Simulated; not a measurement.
# Si4Nb4Ir4, PBE: a self-consistent calculation at fixed positions

Program: an electronic-structure code (development build), plane waves with its own PAW datasets. The cell matches entry 7222610 of the Crystallography Open Database, at 0.998 times its volume per atom.

## Input

Lengths are in Å, energies in eV and positions fractional. Keys for the starting density, mixing and convergence are left out.

```yaml
crystal:
  lattice:
    - [6.409256, 0.0, 0.0]
    - [0.0, 3.792762, 0.0]
    - [0.0, 0.0, 7.273092]
  atoms:
    - { symbol: Si, position: [0.7296, 0.25, 0.3745] }
    - { symbol: Si, position: [0.7704, 0.75, 0.8745] }
    - { symbol: Si, position: [0.2296, 0.25, 0.1255] }
    - { symbol: Si, position: [0.2704, 0.75, 0.6255] }
    - { symbol: Nb, position: [0.976, 0.25, 0.6723] }
    - { symbol: Nb, position: [0.524, 0.75, 0.1723] }
    - { symbol: Nb, position: [0.476, 0.25, 0.8277] }
    - { symbol: Nb, position: [0.024, 0.75, 0.3277] }
    - { symbol: Ir, position: [0.35432, 0.25, 0.43691] }
    - { symbol: Ir, position: [0.14568, 0.75, 0.93691] }
    - { symbol: Ir, position: [0.85432, 0.25, 0.06309] }
    - { symbol: Ir, position: [0.64568, 0.75, 0.56309] }
kpoints:
  mp_grid: { grid: [3, 5, 3], shift: [0.0, 0.5, 0.0] }
magnetization:
  spin_polarized: false
scf:
  occupations: { method: fermi_dirac }
  lower_state_search: "off"
hamiltonian:
  pseudopotentials: { kind: paw }
  xc: pbe
basis:
  ecutwfc: 420
```

## Result

- Free energy: -68503.9192 eV per cell, -5708.6599 eV per atom (its zero depends on the PAW datasets)
- Energy extrapolated to zero smearing: -68503.8430 eV per cell
- Valence electrons: 136
- k-points at the start of the run: 12
- Spin: not polarised

Electrons near each atom are the smooth valence density's integral over a sphere (radii in Å: Si 1.40, Nb 1.40, Ir 1.40). The spheres may overlap, only waves up to 11 Å⁻¹ are summed, and the values aren't ionic charges.

| Atom | Electrons |
|---|---|
| Si 1 | 4.25 |
| Si 2 | 4.25 |
| Si 3 | 4.25 |
| Si 4 | 4.25 |
| Nb 5 | 11.36 |
| Nb 6 | 11.36 |
| Nb 7 | 11.36 |
| Nb 8 | 11.36 |
| Ir 9 | 16.38 |
| Ir 10 | 16.38 |
| Ir 11 | 16.38 |
| Ir 12 | 16.38 |

Long-wave Fourier components of the smooth valence density, as its integral over the cell times exp(-iG·r), in electrons:

| h k l | d, Å | Re | Im |
|---|---|---|---|
| 1 0 1 | 4.809 | 13.3 | 0.00 |
| 1 0 -1 | 4.809 | 13.3 | 0.00 |
| 0 0 2 | 3.636 | 14.6 | 0.00 |
| 0 1 1 | 3.363 | 5.67 | 0.00 |
| 0 1 -1 | 3.363 | -5.67 | 0.00 |
| 2 0 0 | 3.205 | 11.7 | 0.00 |
| 1 0 2 | 3.163 | 22.2 | 0.00 |
| 1 0 -2 | 3.163 | -22.2 | 0.00 |
| 1 1 1 | 2.978 | 24.0 | 0.00 |
| 1 1 -1 | 2.978 | 24.0 | 0.00 |
| 1 -1 1 | 2.978 | -24.0 | 0.00 |
| 1 -1 -1 | 2.978 | -24.0 | 0.00 |
| 2 0 1 | 2.933 | 6.90 | 0.00 |
| 2 0 -1 | 2.933 | -6.90 | 0.00 |

This state isn't known to be the ground state.
